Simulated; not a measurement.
# Ni2Pr2, a composed functional: a self-consistent calculation at fixed positions

Program: an electronic-structure code (development build), plane waves with its own PAW datasets. The cell matches entry 1534001 of the Crystallography Open Database, at 1.036 times its volume per atom.

## Input

Lengths are in Å, energies in eV and positions fractional. Keys for the starting density, mixing and convergence are left out.

```yaml
crystal:
  lattice:
    - [1.93792827, 5.33364078, 0.0]
    - [1.93792827, -5.33364078, 0.0]
    - [0.0, 0.0, -4.42050205]
  atoms:
    - { symbol: Ni, position: [0.0724, 0.9276, 0.25] }
    - { symbol: Ni, position: [0.9276, 0.0724, 0.75] }
    - { symbol: Pr, position: [0.36178, 0.63822, 0.25] }
    - { symbol: Pr, position: [0.63822, 0.36178, 0.75] }
kpoints:
  mp_grid: { grid: [5, 5, 4], shift: [0.0, 0.0, 0.0] }
magnetization:
  spin_polarized: false
scf:
  occupations: { method: fermi_dirac }
  lower_state_search: "off"
hamiltonian:
  pseudopotentials: { kind: paw }
  xc:
    exchange: { pbe: { weight: 1.0, kappa: 1.087, mu: 0.2512 } }
    correlation: pbe
basis:
  ecutwfc: 420
```

## Result

- Free energy: -25659.3672 eV per cell, -6414.8418 eV per atom (its zero depends on the PAW datasets)
- Energy extrapolated to zero smearing: -25658.9406 eV per cell
- Valence electrons: 62
- k-points at the start of the run: 27
- Spin: not polarised

Electrons near each atom are the smooth valence density's integral over a sphere (radii in Å: Ni 1.38, Pr 1.40). The spheres may overlap, only waves up to 11 Å⁻¹ are summed, and the values aren't ionic charges.

| Atom | Electrons |
|---|---|
| Ni 1 | 17.51 |
| Ni 2 | 17.51 |
| Pr 3 | 10.44 |
| Pr 4 | 10.44 |

Long-wave Fourier components of the smooth valence density, as its integral over the cell times exp(-iG·r), in electrons:

| h k l | d, Å | Re | Im |
|---|---|---|---|
| 1 -1 0 | 5.334 | 17.0 | 0.00 |
| 0 1 0 | 3.643 | 17.4 | 0.00 |
| 1 0 0 | 3.643 | 17.4 | 0.00 |
| 1 -1 1 | 3.404 | -9.83 | 0.00 |
| 1 -1 -1 | 3.404 | 9.83 | 0.00 |
| 0 1 1 | 2.811 | 19.3 | 0.00 |
| 0 1 -1 | 2.811 | -19.3 | 0.00 |
| 1 0 1 | 2.811 | -19.3 | 0.00 |
| 1 0 -1 | 2.811 | 19.3 | 0.00 |
| 2 -2 0 | 2.667 | -15.2 | 0.00 |
| 1 -2 0 | 2.620 | 12.9 | 0.00 |
| 2 -1 0 | 2.620 | 12.9 | 0.00 |
| 2 -2 1 | 2.284 | -24.6 | 0.00 |
| 2 -2 -1 | 2.284 | 24.6 | 0.00 |

This state isn't known to be the ground state.
